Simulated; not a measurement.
# Cl8Na4Y2, r2SCAN: a self-consistent calculation at fixed positions

Program: an electronic-structure code (development build), plane waves with its own PAW datasets. The cell is a known structure type with other elements put in, at an estimated volume. It was generated, and needn't be a real material.

## Input

Lengths are in Å, energies in eV and positions fractional. Keys for the starting density, mixing and convergence are left out.

```yaml
crystal:
  lattice:
    - [7.141326, 0.0, 0.0]
    - [0.0, 12.333241, 0.0]
    - [0.0, 0.0, 3.966718]
  atoms:
    - { symbol: Cl, position: [0.2382, 0.5449, 0.0] }
    - { symbol: Cl, position: [0.7618, 0.4551, 0.0] }
    - { symbol: Cl, position: [0.7382, 0.9551, 0.0] }
    - { symbol: Cl, position: [0.2618, 0.0449, 0.0] }
    - { symbol: Cl, position: [0.1272, 0.3021, 0.5] }
    - { symbol: Cl, position: [0.8728, 0.6979, 0.5] }
    - { symbol: Cl, position: [0.6272, 0.1979, 0.5] }
    - { symbol: Cl, position: [0.3728, 0.8021, 0.5] }
    - { symbol: Na, position: [0.4181, 0.3179, 0.0] }
    - { symbol: Na, position: [0.5819, 0.6821, 0.0] }
    - { symbol: Na, position: [0.9181, 0.1821, 0.0] }
    - { symbol: Na, position: [0.0819, 0.8179, 0.0] }
    - { symbol: "Y", position: [0.0, 0.5, 0.5] }
    - { symbol: "Y", position: [0.5, 0.0, 0.5] }
kpoints:
  mp_grid: { grid: [3, 2, 5], shift: [0.5, 0.5, 0.5] }
magnetization:
  spin_polarized: false
scf:
  occupations: { method: fermi_dirac }
  lower_state_search: "off"
hamiltonian:
  pseudopotentials: { kind: paw }
  xc: r2scan
basis:
  ecutwfc: 500
```

## Result

- Free energy: -22371.0066 eV per cell, -1597.9290 eV per atom (its zero depends on the PAW datasets)
- Energy extrapolated to zero smearing: -22370.9196 eV per cell
- Valence electrons: 114
- k-points at the start of the run: 6
- Spin: not polarised

Electrons near each atom are the smooth valence density's integral over a sphere (radii in Å: Cl 1.28, Na 1.40, Y 1.40). The spheres may overlap, only waves up to 11 Å⁻¹ are summed, and the values aren't ionic charges.

| Atom | Electrons |
|---|---|
| Cl 1 | 6.30 |
| Cl 2 | 6.30 |
| Cl 3 | 6.30 |
| Cl 4 | 6.30 |
| Cl 5 | 6.29 |
| Cl 6 | 6.29 |
| Cl 7 | 6.29 |
| Cl 8 | 6.29 |
| Na 9 | 8.18 |
| Na 10 | 8.18 |
| Na 11 | 8.18 |
| Na 12 | 8.18 |
| Y 13 | 8.98 |
| Y 14 | 8.98 |

Long-wave Fourier components of the smooth valence density, as its integral over the cell times exp(-iG·r), in electrons:

| h k l | d, Å | Re | Im |
|---|---|---|---|
| 1 1 0 | 6.180 | -13.1 | 0.00 |
| 1 -1 0 | 6.180 | -13.1 | 0.00 |
| 0 2 0 | 6.167 | -2.29 | 0.00 |
| 1 2 0 | 4.667 | 9.14 | 0.00 |
| 1 -2 0 | 4.667 | -9.14 | 0.00 |
| 0 0 1 | 3.967 | 15.4 | 0.00 |
| 2 0 0 | 3.571 | 9.18 | 0.00 |
| 1 3 0 | 3.563 | -26.8 | 0.00 |
| 1 -3 0 | 3.563 | -26.8 | 0.00 |
| 2 1 0 | 3.430 | 6.55 | 0.00 |
| 2 -1 0 | 3.430 | -6.55 | 0.00 |
| 1 1 1 | 3.338 | 24.2 | 0.00 |
| 1 1 -1 | 3.338 | 24.2 | 0.00 |
| 1 -1 1 | 3.338 | 24.2 | 0.00 |

This state isn't known to be the ground state.
